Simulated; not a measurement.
# CCdMg, r2SCAN: a self-consistent calculation at fixed positions

Program: an electronic-structure code (development build), plane waves with its own PAW datasets. The system is an isolated atom, molecule or cluster in a periodic box.

## Input

Lengths are in Å, energies in eV and positions fractional. Keys for the starting density, mixing and convergence are left out.

```yaml
crystal:
  lattice:
    - [11.681877, 0.0, 0.0]
    - [0.0, 12.118823, 0.0]
    - [0.0, 0.0, 11.288937]
  atoms:
    - { symbol: C, position: [0.411317365, 0.461346046, 0.425634334] }
    - { symbol: Cd, position: [0.466130973, 0.603512747, 0.574365666] }
    - { symbol: Mg, position: [0.588682635, 0.396487253, 0.528539836] }
kpoints:
  mp_grid: { grid: [1, 1, 1], shift: [0.0, 0.0, 0.0] }
magnetization:
  spin_polarized: false
scf:
  occupations: { method: gaussian, width: 0.0266 }
  lower_state_search: "off"
hamiltonian:
  pseudopotentials: { kind: paw }
  xc: r2scan
basis:
  ecutwfc: 500
```

## Result

- Free energy: -10436.7487 eV per cell, -3478.9162 eV per atom (its zero depends on the PAW datasets)
- Energy extrapolated to zero smearing: -10436.7462 eV per cell
- Valence electrons: 34
- k-points at the start of the run: 1
- Spin: not polarised

Electrons near each atom are the smooth valence density's integral over a sphere (radii in Å: C 1.06, Cd 1.40, Mg 1.40). The spheres may overlap, only waves up to 11 Å⁻¹ are summed, and the values aren't ionic charges.

| Atom | Electrons |
|---|---|
| C 1 | 3.03 |
| Cd 2 | 18.59 |
| Mg 3 | 8.67 |

Long-wave Fourier components of the smooth valence density, as its integral over the cell times exp(-iG·r), in electrons:

| h k l | d, Å | Re | Im |
|---|---|---|---|
| 0 1 0 | 12.119 | -27.0 | 4.97 |
| 1 0 0 | 11.682 | -30.4 | -1.34 |
| 0 0 1 | 11.289 | -30.1 | 8.42 |
| 1 1 0 | 8.411 | 28.8 | -4.21 |
| 1 -1 0 | 8.411 | 19.4 | 6.91 |
| 0 1 1 | 8.260 | 19.5 | -10.1 |
| 0 1 -1 | 8.260 | 28.4 | 2.44 |
| 1 0 1 | 8.118 | 27.0 | -7.32 |
| 1 0 -1 | 8.118 | 26.9 | 8.73 |
| 1 1 1 | 6.745 | -21.3 | 11.3 |
| 1 1 -1 | 6.745 | -30.1 | -4.11 |
| 1 -1 1 | 6.745 | -21.3 | -0.92 |
| 1 -1 -1 | 6.745 | -12.8 | -9.50 |
| 0 2 0 | 6.059 | 10.5 | -7.07 |

This state isn't known to be the ground state.
